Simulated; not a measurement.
# Li3LaSb2, a composed functional: a self-consistent calculation at fixed positions

Program: an electronic-structure code (development build), plane waves with its own PAW datasets. The cell is a known structure type with other elements put in, then strained and with its atoms displaced. It was generated, and needn't be a real material.

## Input

Lengths are in Å, energies in eV and positions fractional. Keys for the starting density, mixing and convergence are left out.

```yaml
crystal:
  lattice:
    - [4.568969, -0.143224, 0.079061]
    - [-2.40852, 3.981955, -0.13997]
    - [0.12686, -0.186094, 7.065064]
  atoms:
    - { symbol: Li, position: [0.365174, 0.617823, 0.667147] }
    - { symbol: Li, position: [0.700098, 0.347357, 0.356391] }
    - { symbol: Li, position: [0.987195, 0.002652, 0.502032] }
    - { symbol: La, position: [0.021631, 0.018504, 0.023946] }
    - { symbol: Sb, position: [0.364626, 0.606709, 0.267106] }
    - { symbol: Sb, position: [0.685328, 0.330308, 0.728827] }
kpoints:
  mp_grid: { grid: [5, 5, 3], shift: [0.0, 0.0, 0.0] }
magnetization:
  spin_polarized: false
scf:
  occupations: { method: fermi_dirac }
  lower_state_search: "off"
hamiltonian:
  pseudopotentials: { kind: paw }
  xc: { exchange: { rpw86: 0.51, rpbe: 0.49 }, correlation: lda }
basis:
  ecutwfc: 420
```

## Result

- Free energy: -20122.6938 eV per cell, -3353.7823 eV per atom (its zero depends on the PAW datasets)
- Energy extrapolated to zero smearing: -20122.6869 eV per cell
- Valence electrons: 50
- k-points at the start of the run: 38
- Spin: not polarised

Electrons near each atom are the smooth valence density's integral over a sphere (radii in Å: Li 1.40, La 1.40, Sb 1.40). The spheres may overlap, only waves up to 11 Å⁻¹ are summed, and the values aren't ionic charges.

| Atom | Electrons |
|---|---|
| Li 1 | 2.92 |
| Li 2 | 2.97 |
| Li 3 | 2.65 |
| La 4 | 8.30 |
| Sb 5 | 13.49 |
| Sb 6 | 13.38 |

Long-wave Fourier components of the smooth valence density, as its integral over the cell times exp(-iG·r), in electrons:

| h k l | d, Å | Re | Im |
|---|---|---|---|
| 0 0 1 | 7.055 | -0.08 | -1.08 |
| 1 -1 0 | 4.047 | 0.59 | 2.88 |
| 0 1 0 | 3.901 | -8.78 | -3.83 |
| 1 0 0 | 3.835 | -5.71 | 1.66 |
| 1 -1 1 | 3.597 | 20.1 | -7.00 |
| 0 0 2 | 3.527 | -14.4 | -1.87 |
| 0 1 -1 | 3.489 | -6.53 | -1.62 |
| 1 -1 -1 | 3.430 | -10.3 | 6.06 |
| 1 0 1 | 3.374 | -8.65 | -0.42 |
| 1 0 -1 | 3.366 | 18.6 | -2.93 |
| 0 1 1 | 3.343 | 17.6 | 2.24 |
| 1 -1 2 | 2.735 | 9.21 | -2.97 |
| 0 1 -2 | 2.684 | 16.3 | 2.41 |
| 1 0 2 | 2.600 | 13.5 | -1.88 |

This state isn't known to be the ground state.
